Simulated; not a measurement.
# Th2Se4, Hartree-Fock: a self-consistent calculation at fixed positions

Program: an electronic-structure code (development build), plane waves with its own PAW datasets. The cell is a known structure type with other elements put in, then strained and with its atoms displaced. It was generated, and needn't be a real material.

## Input

Lengths are in Å, energies in eV and positions fractional. Keys for the starting density, mixing and convergence are left out.

```yaml
crystal:
  lattice:
    - [0.105593, 4.311256, 4.565745]
    - [4.437387, -0.077642, 4.74898]
    - [4.27005, 4.327153, 0.089695]
  atoms:
    - { symbol: Th, position: [0.031877, 0.991886, 0.007673] }
    - { symbol: Th, position: [0.274844, 0.205322, 0.240386] }
    - { symbol: Se, position: [0.671463, 0.618243, 0.592247] }
    - { symbol: Se, position: [0.142041, 0.669738, 0.577148] }
    - { symbol: Se, position: [0.647713, 0.566512, 0.128549] }
    - { symbol: Se, position: [0.66918, 0.087393, 0.672676] }
kpoints:
  mp_grid: { grid: [2, 2, 2], shift: [0, 0, 0] }
magnetization:
  spin_polarized: false
scf:
  occupations: { method: methfessel_paxton, width: 0.0614 }
hamiltonian:
  pseudopotentials: { kind: paw }
  xc: hf
basis:
  ecutwfc: 420
```

## Result

The hybrid ran on the mesh above. Its free energy and density were then corrected to a 4×4×4 mesh, by adding the change that a PBE run showed between the two meshes.

- Free energy: -47870.7082 eV per cell, -7978.4514 eV per atom (its zero depends on the PAW datasets)
- Valence electrons: 88
- k-points at the start of the run: 8
- Spin: not polarised

Electrons near each atom are the smooth valence density's integral over a sphere (radii in Å: Th 1.40, Se 1.40). The spheres may overlap, only waves up to 11 Å⁻¹ are summed, and the values aren't ionic charges.

| Atom | Electrons |
|---|---|
| Th 1 | 8.20 |
| Th 2 | 8.21 |
| Se 3 | 14.87 |
| Se 4 | 14.82 |
| Se 5 | 14.88 |
| Se 6 | 14.94 |

Long-wave Fourier components of the smooth valence density, as the integral over the cell of the density times exp(-iG·r), in electrons:

| h k l | d, Å | Re | Im |
|---|---|---|---|
| 0 1 0 | 5.263 | -7.95 | 13.0 |
| 1 1 1 | 5.141 | -14.8 | -11.3 |
| 0 0 1 | 5.006 | -12.8 | 8.47 |
| 1 0 0 | 4.987 | -6.73 | 15.7 |
| 1 1 0 | 4.605 | 5.31 | -2.46 |
| 1 0 1 | 4.357 | -8.89 | 0.57 |
| 0 1 1 | 4.295 | 0.26 | -2.60 |
| 1 2 1 | 3.241 | 4.91 | 4.66 |
| 0 1 -1 | 3.197 | 8.58 | -16.9 |
| 2 1 1 | 3.134 | 6.02 | -1.32 |
| 1 -1 0 | 3.079 | 6.91 | -8.28 |
| 1 0 -1 | 3.049 | 7.08 | -0.60 |
| 1 1 2 | 3.038 | 4.31 | -8.22 |
| 1 2 0 | 2.814 | 7.99 | 25.8 |

This state isn't known to be the ground state.
